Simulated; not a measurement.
# ZnAgCl3, r2SCAN: a self-consistent calculation at fixed positions

Program: an electronic-structure code (development build), plane waves with its own PAW datasets. The cell is a known structure type with other elements put in, at an estimated volume. It was generated, and needn't be a real material.

## Input

Lengths are in Å, energies in eV and positions fractional. Keys for the starting density, mixing and convergence are left out.

```yaml
crystal:
  lattice:
    - [4.610556, 0.0, 0.0]
    - [0.0, 4.610556, 0.0]
    - [0.0, 0.0, 4.610556]
  atoms:
    - { symbol: Zn, position: [0.5, 0.5, 0.5] }
    - { symbol: Ag, position: [0.0, 0.0, 0.0] }
    - { symbol: Cl, position: [0.5, 0.5, 0.0] }
    - { symbol: Cl, position: [0.0, 0.5, 0.5] }
    - { symbol: Cl, position: [0.5, 0.0, 0.5] }
kpoints:
  mp_grid: { grid: [4, 4, 4], shift: [0.5, 0.5, 0.5] }
magnetization:
  spin_polarized: false
scf:
  occupations: { method: methfessel_paxton, width: 0.0319 }
  lower_state_search: "off"
hamiltonian:
  pseudopotentials: { kind: paw }
  xc: r2scan
basis:
  ecutwfc: 500
```

## Result

- Free energy: -14183.9652 eV per cell, -2836.7930 eV per atom (its zero depends on the PAW datasets)
- Energy extrapolated to zero smearing: -14183.9652 eV per cell
- Valence electrons: 52
- k-points at the start of the run: 4
- Spin: not polarised

Electrons near each atom are the smooth valence density's integral over a sphere (radii in Å: Zn 1.40, Ag 1.40, Cl 1.28). The spheres may overlap, only waves up to 11 Å⁻¹ are summed, and the values aren't ionic charges.

| Atom | Electrons |
|---|---|
| Zn 1 | 11.64 |
| Ag 2 | 17.60 |
| Cl 3 | 6.35 |
| Cl 4 | 6.35 |
| Cl 5 | 6.35 |

Long-wave Fourier components of the smooth valence density, as its integral over the cell times exp(-iG·r), in electrons:

| h k l | d, Å | Re | Im |
|---|---|---|---|
| 0 0 1 | 4.611 | 0.46 | 0.00 |
| 0 1 0 | 4.611 | 0.46 | 0.00 |
| 1 0 0 | 4.611 | 0.46 | 0.00 |
| 0 1 1 | 3.260 | 18.1 | 0.00 |
| 0 1 -1 | 3.260 | 18.1 | 0.00 |
| 1 0 1 | 3.260 | 18.1 | 0.00 |
| 1 0 -1 | 3.260 | 18.1 | 0.00 |
| 1 1 0 | 3.260 | 18.1 | 0.00 |
| 1 -1 0 | 3.260 | 18.1 | 0.00 |
| 1 1 1 | 2.662 | 12.5 | 0.00 |
| 1 1 -1 | 2.662 | 12.5 | 0.00 |
| 1 -1 1 | 2.662 | 12.5 | 0.00 |
| 1 -1 -1 | 2.662 | 12.5 | 0.00 |
| 0 0 2 | 2.305 | 23.7 | 0.00 |

This state isn't known to be the ground state.
